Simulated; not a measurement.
# SrNbO3, r2SCAN: a self-consistent calculation at fixed positions

Program: an electronic-structure code (development build), plane waves with its own PAW datasets. The cell is a known structure type with other elements put in, then strained and with its atoms displaced. It was generated, and needn't be a real material.

## Input

Lengths are in Å, energies in eV and positions fractional. Keys for the starting density, mixing and convergence are left out.

```yaml
crystal:
  lattice:
    - [3.837869, -0.105139, 0.021995]
    - [-0.105139, 3.807903, 0.036612]
    - [0.021995, 0.036612, 3.841923]
  atoms:
    - { symbol: Sr, position: [0.978664, 0.992436, 0.015181] }
    - { symbol: Nb, position: [0.501427, 0.493487, 0.504758] }
    - { symbol: O, position: [0.998325, 0.503168, 0.490902] }
    - { symbol: O, position: [0.495097, 0.996526, 0.492392] }
    - { symbol: O, position: [0.495515, 0.483122, 0.020596] }
kpoints:
  mp_grid: { grid: [5, 5, 5], shift: [0.5, 0.5, 0.0] }
magnetization:
  spin_polarized: false
scf:
  occupations: { method: fermi_dirac }
  lower_state_search: "off"
hamiltonian:
  pseudopotentials: { kind: paw }
  xc: r2scan
basis:
  ecutwfc: 500
```

## Result

- Free energy: -9830.8646 eV per cell, -1966.1729 eV per atom (its zero depends on the PAW datasets)
- Energy extrapolated to zero smearing: -9830.8467 eV per cell
- Valence electrons: 41
- k-points at the start of the run: 63
- Spin: not polarised

Electrons near each atom are the smooth valence density's integral over a sphere (radii in Å: Sr 1.40, Nb 1.40, O 0.95). The spheres may overlap, only waves up to 11 Å⁻¹ are summed, and the values aren't ionic charges.

| Atom | Electrons |
|---|---|
| Sr 1 | 8.14 |
| Nb 2 | 12.99 |
| O 3 | 5.93 |
| O 4 | 5.94 |
| O 5 | 5.94 |

Long-wave Fourier components of the smooth valence density, as its integral over the cell times exp(-iG·r), in electrons:

| h k l | d, Å | Re | Im |
|---|---|---|---|
| 0 0 1 | 3.841 | -7.64 | -1.52 |
| 1 0 0 | 3.833 | -7.64 | 0.63 |
| 0 1 0 | 3.803 | -7.54 | -0.39 |
| 1 -1 0 | 2.777 | 6.08 | -0.45 |
| 1 0 1 | 2.730 | 5.93 | 0.40 |
| 0 1 1 | 2.729 | 5.92 | -0.17 |
| 1 0 -1 | 2.697 | 5.74 | 0.51 |
| 0 1 -1 | 2.676 | 5.76 | -0.21 |
| 1 1 0 | 2.628 | 5.43 | 1.26 |
| 1 -1 -1 | 2.257 | 9.07 | 0.59 |
| 1 -1 1 | 2.245 | 8.99 | 0.12 |
| 1 1 1 | 2.192 | 8.79 | 0.76 |
| 1 1 -1 | 2.147 | 8.38 | 1.15 |
| 0 0 2 | 1.921 | 14.1 | -0.73 |

This state isn't known to be the ground state.
